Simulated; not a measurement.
# PbCdLi2, r2SCAN: a self-consistent calculation at fixed positions

Program: an electronic-structure code (development build), plane waves with its own PAW datasets. The cell is strained, with displaced atoms. It was generated, and needn't be a real material.

## Input

Lengths are in Å, energies in eV and positions fractional. Keys for the starting density, mixing and convergence are left out.

```yaml
crystal:
  lattice:
    - [-0.010981, 3.329723, 3.328685]
    - [3.349876, -0.023772, 3.341476]
    - [3.341394, 3.334032, -0.01529]
  atoms:
    - { symbol: Pb, position: [0.472361, 0.498161, 0.496569] }
    - { symbol: Cd, position: [0.020521, 0.988767, 0.972501] }
    - { symbol: Li, position: [0.250195, 0.278614, 0.224114] }
    - { symbol: Li, position: [0.740473, 0.712654, 0.771726] }
kpoints:
  mp_grid: { grid: [5, 5, 5], shift: [0.5, 0.5, 0.5] }
magnetization:
  spin_polarized: false
scf:
  occupations: { method: methfessel_paxton, width: 0.0542 }
  lower_state_search: "off"
hamiltonian:
  pseudopotentials: { kind: paw }
  xc: r2scan
basis:
  ecutwfc: 500
```

## Result

- Free energy: -20600.3662 eV per cell, -5150.0916 eV per atom (its zero depends on the PAW datasets)
- Energy extrapolated to zero smearing: -20600.3660 eV per cell
- Valence electrons: 40
- k-points at the start of the run: 63
- Spin: not polarised

Electrons near each atom are the smooth valence density's integral over a sphere (radii in Å: Pb 1.40, Cd 1.40, Li 1.40). The spheres may overlap, only waves up to 11 Å⁻¹ are summed, and the values aren't ionic charges.

| Atom | Electrons |
|---|---|
| Pb 1 | 12.15 |
| Cd 2 | 18.73 |
| Li 3 | 2.78 |
| Li 4 | 2.77 |

Long-wave Fourier components of the smooth valence density, as its integral over the cell times exp(-iG·r), in electrons:

| h k l | d, Å | Re | Im |
|---|---|---|---|
| 0 1 0 | 3.881 | 5.14 | 0.96 |
| 0 0 1 | 3.868 | 6.51 | 2.48 |
| 1 0 0 | 3.861 | 5.97 | -3.63 |
| 1 1 1 | 3.844 | 6.60 | -0.12 |
| 0 1 1 | 3.351 | 18.4 | 3.61 |
| 1 0 1 | 3.344 | 18.7 | 2.09 |
| 1 1 0 | 3.343 | 18.8 | 0.48 |
| 0 1 -1 | 2.374 | 19.6 | -1.14 |
| 1 -1 0 | 2.374 | 19.6 | -1.30 |
| 1 0 -1 | 2.368 | 19.2 | -2.43 |
| 1 2 1 | 2.366 | 19.3 | 3.53 |
| 1 1 2 | 2.360 | 19.1 | 4.64 |
| 2 1 1 | 2.354 | 19.3 | 2.18 |
| 1 -1 1 | 2.024 | 6.08 | -1.03 |

This state isn't known to be the ground state.
